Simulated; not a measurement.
# AuCs2Cl5, PBE: a self-consistent calculation at fixed positions

Program: an electronic-structure code (development build), plane waves with its own PAW datasets. The cell is a crystal's, with a point defect. It was generated, and needn't be a real material.

## Input

Lengths are in Å, energies in eV and positions fractional. Keys for the starting density, mixing and convergence are left out.

```yaml
crystal:
  lattice:
    - [-0.104749, 4.991201, 5.107401]
    - [4.938253, -0.09255, 5.095201]
    - [4.918172, 4.95892, -0.072469]
  atoms:
    - { symbol: Au, position: [0.002172, 0.978259, 0.00759] }
    - { symbol: Cs, position: [0.289472, 0.226658, 0.240222] }
    - { symbol: Cs, position: [0.768637, 0.73439, 0.730681] }
    - { symbol: Cl, position: [0.785509, 0.242994, 0.21439] }
    - { symbol: Cl, position: [0.240223, 0.759255, 0.244474] }
    - { symbol: Cl, position: [0.23068, 0.755166, 0.753877] }
    - { symbol: Cl, position: [0.76076, 0.240323, 0.74497] }
    - { symbol: Cl, position: [0.770481, 0.723545, 0.252257] }
kpoints:
  mp_grid: { grid: [3, 3, 3], shift: [0.5, 0.0, 0.5] }
magnetization:
  spin_polarized: false
scf:
  occupations: { method: fermi_dirac }
  lower_state_search: "off"
hamiltonian:
  pseudopotentials: { kind: paw }
  xc: pbe
basis:
  ecutwfc: 420
```

## Result

- Free energy: -29897.3377 eV per cell, -3737.1672 eV per atom (its zero depends on the PAW datasets)
- Energy extrapolated to zero smearing: -29897.3049 eV per cell
- Valence electrons: 72
- k-points at the start of the run: 14
- Spin: not polarised

Electrons near each atom are the smooth valence density's integral over a sphere (radii in Å: Au 1.40, Cs 1.40, Cl 1.28). The spheres may overlap, only waves up to 11 Å⁻¹ are summed, and the values aren't ionic charges.

| Atom | Electrons |
|---|---|
| Au 1 | 17.84 |
| Cs 2 | 6.69 |
| Cs 3 | 6.70 |
| Cl 4 | 6.20 |
| Cl 5 | 6.19 |
| Cl 6 | 6.20 |
| Cl 7 | 6.14 |
| Cl 8 | 6.22 |

Long-wave Fourier components of the smooth valence density, as its integral over the cell times exp(-iG·r), in electrons:

| h k l | d, Å | Re | Im |
|---|---|---|---|
| 1 0 0 | 5.884 | 19.1 | 5.85 |
| 0 1 0 | 5.865 | 16.7 | 8.23 |
| 0 0 1 | 5.831 | 17.4 | -6.67 |
| 1 1 1 | 5.721 | 17.0 | 7.26 |
| 1 1 0 | 5.137 | 20.4 | 1.85 |
| 1 0 1 | 5.020 | 9.45 | -0.50 |
| 0 1 1 | 4.979 | 9.80 | -1.01 |
| 0 1 -1 | 3.612 | 16.8 | 1.33 |
| 1 0 -1 | 3.606 | 17.2 | -0.37 |
| 1 -1 0 | 3.580 | 7.94 | -5.15 |
| 2 1 1 | 3.568 | 16.5 | -0.19 |
| 1 2 1 | 3.545 | 16.4 | 2.89 |
| 1 1 2 | 3.491 | 8.27 | -0.51 |
| 1 1 -1 | 3.100 | 13.7 | -2.07 |

This state isn't known to be the ground state.
